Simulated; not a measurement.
# GeMg2, PBE with spin-orbit coupling: a self-consistent calculation at fixed positions

Program: an electronic-structure code (development build), plane waves with its own PAW datasets. The cell matches entry 9009014 of the Crystallography Open Database, at 1.002 times its volume per atom.

## Input

Lengths are in Å, energies in eV and positions fractional. Keys for the starting density, mixing and convergence are left out.

```yaml
crystal:
  lattice:
    - [0.0, 3.191093, 3.191093]
    - [3.191093, 0.0, 3.191093]
    - [3.191093, 3.191093, 0.0]
  atoms:
    - { symbol: Ge, position: [0.0, 0.0, 0.0] }
    - { symbol: Mg, position: [0.25, 0.25, 0.25] }
    - { symbol: Mg, position: [0.75, 0.75, 0.75] }
kpoints:
  mp_grid: { grid: [5, 5, 5], shift: [0.0, 0.0, 0.0] }
magnetization:
  noncollinear: true
  spin_orbit: true
scf:
  occupations: { method: cold, width: 0.0164 }
hamiltonian:
  pseudopotentials: { kind: paw_fr }
  xc: pbe
basis:
  ecutwfc: 420
```

## Result

- Free energy: -8143.5287 eV per cell, -2714.5096 eV per atom (its zero depends on the PAW datasets)
- Energy extrapolated to zero smearing: -8143.5287 eV per cell
- Valence electrons: 34
- k-points at the start of the run: 10
- Spin: spinor wavefunctions, with every site's spin moment under 0.01 μB

Electrons near each atom are the smooth valence density's integral over a sphere (radii in Å: Ge 1.40, Mg 1.40). The spheres may overlap, only waves up to 11 Å⁻¹ are summed, and the values aren't ionic charges.

| Atom | Electrons |
|---|---|
| Ge 1 | 13.11 |
| Mg 2 | 8.95 |
| Mg 3 | 8.95 |

Long-wave Fourier components of the smooth valence density, as its integral over the cell times exp(-iG·r), in electrons:

| h k l | d, Å | Re | Im |
|---|---|---|---|
| 0 1 0 | 3.685 | 10.9 | 0.00 |
| 1 0 0 | 3.685 | 10.9 | 0.00 |
| 0 0 1 | 3.685 | 10.9 | 0.00 |
| 1 1 1 | 3.685 | 10.9 | 0.00 |
| 0 1 1 | 3.191 | -4.42 | 0.00 |
| 1 0 1 | 3.191 | -4.42 | 0.00 |
| 1 1 0 | 3.191 | -4.42 | 0.00 |
| 1 -1 0 | 2.256 | 20.3 | 0.00 |
| 0 1 -1 | 2.256 | 20.3 | 0.00 |
| 1 0 -1 | 2.256 | 20.3 | 0.00 |
| 1 2 1 | 2.256 | 20.3 | 0.00 |
| 2 1 1 | 2.256 | 20.3 | 0.00 |
| 1 1 2 | 2.256 | 20.3 | 0.00 |
| 0 1 2 | 1.924 | 6.94 | 0.00 |

This state isn't known to be the ground state.
